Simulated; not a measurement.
# Pd3Gd3Mg3, PBE +U: a self-consistent calculation at fixed positions

Program: an electronic-structure code (development build), plane waves with its own PAW datasets. The cell matches entry 1537261 of the Crystallography Open Database, at 0.990 times its volume per atom.

## Input

Lengths are in Å, energies in eV and positions fractional. Keys for the starting density, mixing and convergence are left out.

```yaml
crystal:
  lattice:
    - [7.47573482, 0.0, 0.0]
    - [-3.73786741, 6.4741797, 0.0]
    - [0.0, 0.0, 4.02738894]
  atoms:
    - { symbol: Pd, position: [0.3333, 0.6667, 0.5], spin: 1.0 }
    - { symbol: Pd, position: [0.6667, 0.3333, 0.5], spin: 1.0 }
    - { symbol: Gd, position: [0.41365, 0.0, 0.0], spin: 7.0 }
    - { symbol: Gd, position: [0.58635, 0.58635, 0.0], spin: 7.0 }
    - { symbol: Gd, position: [0.0, 0.41365, 0.0], spin: 7.0 }
    - { symbol: Pd, position: [0.0, 0.0, 0.0], spin: 1.0 }
    - { symbol: Mg, position: [0.7574, 0.0, 0.5] }
    - { symbol: Mg, position: [0.2426, 0.2426, 0.5] }
    - { symbol: Mg, position: [0.0, 0.7574, 0.5] }
kpoints:
  mp_grid: { grid: [3, 3, 5], shift: [0.0, 0.0, 0.5] }
magnetization:
  spin_polarized: true
scf:
  occupations: { method: fermi_dirac, width: 0.0337 }
hamiltonian:
  pseudopotentials: { kind: paw }
  xc: pbe
  hubbard:
    projectors: all-electron-ortho-atomic
    sites:
      - { species: Gd, l: f, u_eff: 5.13 }
      - { species: Pd, l: d, u_eff: 0.83 }
basis:
  ecutwfc: 420
```

## Result

- Free energy: -54691.5347 eV per cell, -6076.8372 eV per atom (its zero depends on the PAW datasets)
- Energy extrapolated to zero smearing: -54691.5262 eV per cell
- Valence electrons: 138
- k-points at the start of the run: 12
- Spin: collinear
- Total spin moment of the cell: about 22.3 μB

Electrons near each atom are the smooth valence density's integral over a sphere (radii in Å: Pd 1.40, Gd 1.40, Mg 1.40). The spheres may overlap, only waves up to 11 Å⁻¹ are summed, and the values aren't ionic charges. The spin moments are the program's own, from other spheres that don't overlap.

| Atom | Electrons | Spin moment, μB |
|---|---|---|
| Pd 1 | 17.36 | -0.03 |
| Pd 2 | 17.36 | -0.03 |
| Gd 3 | 15.67 | 7.14 |
| Gd 4 | 15.67 | 7.14 |
| Gd 5 | 15.67 | 7.14 |
| Pd 6 | 17.41 | 0.00 |
| Mg 7 | 9.09 | 0.01 |
| Mg 8 | 9.09 | 0.01 |
| Mg 9 | 9.09 | 0.01 |

Long-wave Fourier components of the smooth valence density, as its integral over the cell times exp(-iG·r), in electrons:

| h k l | d, Å | Re | Im |
|---|---|---|---|
| 1 0 0 | 6.474 | -1.17 | 0.00 |
| 0 1 0 | 6.474 | -1.17 | 0.00 |
| 1 -1 0 | 6.474 | -1.18 | 0.00 |
| 0 0 1 | 4.027 | 0.26 | 0.00 |
| 1 1 0 | 3.738 | 18.4 | -8.54 |
| 2 -1 0 | 3.738 | 18.4 | 8.54 |
| 1 -2 0 | 3.738 | 18.4 | -8.54 |
| 1 0 1 | 3.420 | 9.30 | 0.00 |
| 1 0 -1 | 3.420 | 9.30 | 0.00 |
| 0 1 1 | 3.420 | 9.30 | 0.00 |
| 0 1 -1 | 3.420 | 9.30 | 0.00 |
| 1 -1 1 | 3.420 | 9.31 | 0.00 |
| 1 -1 -1 | 3.420 | 9.31 | 0.00 |
| 2 0 0 | 3.237 | 14.0 | 0.00 |

This state isn't known to be the ground state.
